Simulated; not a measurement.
# Re3, revPBE: a self-consistent calculation at fixed positions

Program: an electronic-structure code (development build), plane waves with its own PAW datasets. The cell is a crystal's, with a point defect. It was generated, and needn't be a real material.

## Input

Lengths are in Å, energies in eV and positions fractional. Keys for the starting density, mixing and convergence are left out.

```yaml
crystal:
  lattice:
    - [4.020494, 2.430698, 0.067988]
    - [-1.30994, 2.378347, 0.042296]
    - [0.020744, 0.090844, 4.591134]
  atoms:
    - { symbol: Re, position: [0.179518, 0.56793, 0.248629], spin: 2, spin_axis: [0.38237, 0.24625, 0.89059] }
    - { symbol: Re, position: [0.705908, 0.95791, 0.253597], spin: 2, spin_axis: [0.38303, 0.21615, -0.89809] }
    - { symbol: Re, position: [0.861662, 0.461593, 0.715803], spin: 2, spin_axis: [0.38237, 0.24625, 0.89059] }
kpoints:
  mp_grid: { grid: [4, 7, 4], shift: [0.0, 0.5, 0.0] }
magnetization:
  noncollinear: true
  spin_orbit: false
scf:
  occupations: { method: fermi_dirac, width: 0.0255 }
hamiltonian:
  pseudopotentials: { kind: paw }
  xc: revpbe
basis:
  ecutwfc: 420
```

## Result

- Free energy: -32628.5671 eV per cell, -10876.1890 eV per atom (its zero depends on the PAW datasets)
- Energy extrapolated to zero smearing: -32628.5628 eV per cell
- Valence electrons: 45
- k-points at the start of the run: 58
- Spin: spinor wavefunctions, with every site's spin moment under 0.01 μB

Electrons near each atom are the smooth valence density's integral over a sphere (radii in Å: Re 1.40). The spheres may overlap, only waves up to 11 Å⁻¹ are summed, and the values aren't ionic charges.

| Atom | Electrons |
|---|---|
| Re 1 | 13.76 |
| Re 2 | 13.95 |
| Re 3 | 13.65 |

Long-wave Fourier components of the smooth valence density, as its integral over the cell times exp(-iG·r), in electrons:

| h k l | d, Å | Re | Im |
|---|---|---|---|
| 1 0 0 | 4.693 | 9.21 | 9.46 |
| 0 0 1 | 4.588 | -2.62 | -11.6 |
| 1 0 1 | 3.327 | -7.32 | 2.47 |
| 1 0 -1 | 3.237 | 4.81 | -5.85 |
| 0 1 0 | 2.712 | -6.60 | 3.26 |
| 1 1 0 | 2.390 | -6.04 | 5.83 |
| 0 1 1 | 2.366 | 6.62 | -5.67 |
| 2 0 0 | 2.346 | -9.81 | -1.72 |
| 1 -1 0 | 2.309 | -9.15 | 6.03 |
| 0 1 -1 | 2.305 | -4.20 | 5.95 |
| 0 0 2 | 2.294 | -16.7 | -2.26 |
| 1 1 1 | 2.155 | 14.6 | 1.38 |
| 2 0 1 | 2.113 | -11.1 | 5.50 |
| 1 1 -1 | 2.086 | -12.7 | 0.44 |

This state isn't known to be the ground state.
